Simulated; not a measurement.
# Mg4Sb4Ba2Rh, PBE: a self-consistent calculation at fixed positions

Program: an electronic-structure code (development build), plane waves with its own PAW datasets. The cell is a crystal's, with a point defect. It was generated, and needn't be a real material.

## Input

Lengths are in Å, energies in eV and positions fractional. Keys for the starting density, mixing and convergence are left out.

```yaml
crystal:
  lattice:
    - [7.162159, 4.294043, 0.085804]
    - [-2.352842, 4.23421, 0.003142]
    - [0.070185, 0.046682, 8.090141]
  atoms:
    - { symbol: Mg, position: [0.179518, 0.450023, 0.618104] }
    - { symbol: Mg, position: [0.663399, 0.984337, 0.615879] }
    - { symbol: Mg, position: [0.346994, 0.990018, 0.349667] }
    - { symbol: Mg, position: [0.838544, 0.476529, 0.365761] }
    - { symbol: Sb, position: [0.166704, 0.493996, 0.270956] }
    - { symbol: Sb, position: [0.659596, 0.013139, 0.291933] }
    - { symbol: Sb, position: [0.351037, 0.016607, 0.740282] }
    - { symbol: Sb, position: [0.842657, 0.469349, 0.760079] }
    - { symbol: Ba, position: [0.994735, 0.982142, 0.000225] }
    - { symbol: Ba, position: [0.462849, 0.5094, 0.034842] }
    - { symbol: Rh, position: [0.976822, 0.044912, 0.445787] }
kpoints:
  mp_grid: { grid: [2, 4, 3], shift: [0.0, 0.0, 0.5] }
magnetization:
  spin_polarized: false
scf:
  occupations: { method: fermi_dirac }
  lower_state_search: "off"
hamiltonian:
  pseudopotentials: { kind: paw }
  xc: pbe
basis:
  ecutwfc: 420
```

## Result

- Free energy: -51940.4962 eV per cell, -4721.8633 eV per atom (its zero depends on the PAW datasets)
- Energy extrapolated to zero smearing: -51940.4001 eV per cell
- Valence electrons: 137
- k-points at the start of the run: 14
- Spin: not polarised

Electrons near each atom are the smooth valence density's integral over a sphere (radii in Å: Mg 1.40, Sb 1.40, Ba 1.40, Rh 1.40). The spheres may overlap, only waves up to 11 Å⁻¹ are summed, and the values aren't ionic charges.

| Atom | Electrons |
|---|---|
| Mg 1 | 8.88 |
| Mg 2 | 8.94 |
| Mg 3 | 8.93 |
| Mg 4 | 9.04 |
| Sb 5 | 13.25 |
| Sb 6 | 13.30 |
| Sb 7 | 13.22 |
| Sb 8 | 13.13 |
| Ba 9 | 7.37 |
| Ba 10 | 7.39 |
| Rh 11 | 16.05 |

Long-wave Fourier components of the smooth valence density, as its integral over the cell times exp(-iG·r), in electrons:

| h k l | d, Å | Re | Im |
|---|---|---|---|
| 1 0 0 | 8.345 | 13.7 | 0.58 |
| 0 0 1 | 8.089 | -29.4 | -8.53 |
| 1 0 1 | 5.869 | -11.7 | -7.59 |
| 1 0 -1 | 5.749 | -10.8 | -0.40 |
| 0 1 0 | 4.841 | 14.2 | -10.5 |
| 1 1 0 | 4.249 | -16.8 | -1.29 |
| 2 0 0 | 4.173 | -10.1 | 9.20 |
| 0 1 1 | 4.156 | -13.0 | 3.38 |
| 0 1 -1 | 4.153 | -16.0 | 9.43 |
| 1 -1 0 | 4.129 | -17.4 | 10.6 |
| 0 0 2 | 4.044 | -23.7 | 14.1 |
| 1 1 1 | 3.779 | 28.2 | -7.92 |
| 1 1 -1 | 3.744 | -4.80 | 6.40 |
| 2 0 1 | 3.740 | -7.12 | -0.44 |

This state isn't known to be the ground state.
